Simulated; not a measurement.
# Mg2Bi2Ca, HSE06 with spin-orbit coupling: a self-consistent calculation at fixed positions

Program: an electronic-structure code (development build), plane waves with its own PAW datasets. The cell is strained, with displaced atoms. It was generated, and needn't be a real material.

## Input

Lengths are in Å, energies in eV and positions fractional. Keys for the starting density, mixing and convergence are left out.

```yaml
crystal:
  lattice:
    - [2.33067, 3.955789, 0.01477]
    - [-2.266694, 3.918852, 0.044219]
    - [-0.047815, 0.055298, 7.671229]
  atoms:
    - { symbol: Mg, position: [0.33383, 0.338495, 0.627958] }
    - { symbol: Mg, position: [0.663702, 0.690185, 0.373269] }
    - { symbol: Bi, position: [0.332615, 0.337292, 0.235727] }
    - { symbol: Bi, position: [0.664329, 0.659837, 0.754834] }
    - { symbol: Ca, position: [0.996251, 0.007394, 0.000315] }
kpoints:
  mp_grid: { grid: [3, 3, 1], shift: [0, 0, 0] }
magnetization:
  noncollinear: true
  spin_orbit: true
scf:
  occupations: { method: fermi_dirac }
hamiltonian:
  pseudopotentials: { kind: paw_fr }
  xc: hse06
basis:
  ecutwfc: 420
```

## Result

The hybrid ran on the mesh above. Its free energy and density were then corrected to a 5×5×3 mesh, by adding the change that a PBE run showed between the two meshes.

- Free energy: -30494.4227 eV per cell, -6098.8845 eV per atom (its zero depends on the PAW datasets)
- Valence electrons: 60
- k-points at the start of the run: 5
- Spin: spinor wavefunctions, with every site's spin moment under 0.01 μB

Electrons near each atom are the smooth valence density's integral over a sphere (radii in Å: Mg 1.40, Bi 1.40, Ca 1.40). The spheres may overlap, only waves up to 11 Å⁻¹ are summed, and the values aren't ionic charges.

| Atom | Electrons |
|---|---|
| Mg 1 | 8.94 |
| Mg 2 | 8.93 |
| Bi 3 | 13.17 |
| Bi 4 | 13.18 |
| Ca 5 | 8.38 |

Long-wave Fourier components of the smooth valence density, as its integral over the cell times exp(-iG·r), in electrons:

| h k l | d, Å | Re | Im |
|---|---|---|---|
| 0 0 1 | 7.670 | -2.45 | 0.07 |
| 1 0 0 | 3.998 | -11.7 | 0.00 |
| 0 1 0 | 3.942 | -11.1 | 0.22 |
| 1 1 0 | 3.937 | -11.2 | 0.36 |
| 0 0 2 | 3.835 | -13.7 | -1.21 |
| 1 0 -1 | 3.551 | 18.0 | -0.20 |
| 1 0 1 | 3.540 | 4.24 | -0.47 |
| 0 1 1 | 3.532 | 4.15 | -2.30 |
| 1 1 1 | 3.524 | 18.8 | 0.92 |
| 1 1 -1 | 3.481 | 4.04 | -1.10 |
| 0 1 -1 | 3.480 | 16.4 | -0.15 |
| 0 1 2 | 2.774 | -0.61 | 1.34 |
| 1 0 -2 | 2.773 | 25.8 | -0.11 |
| 1 1 2 | 2.768 | 25.0 | -0.56 |

This state isn't known to be the ground state.
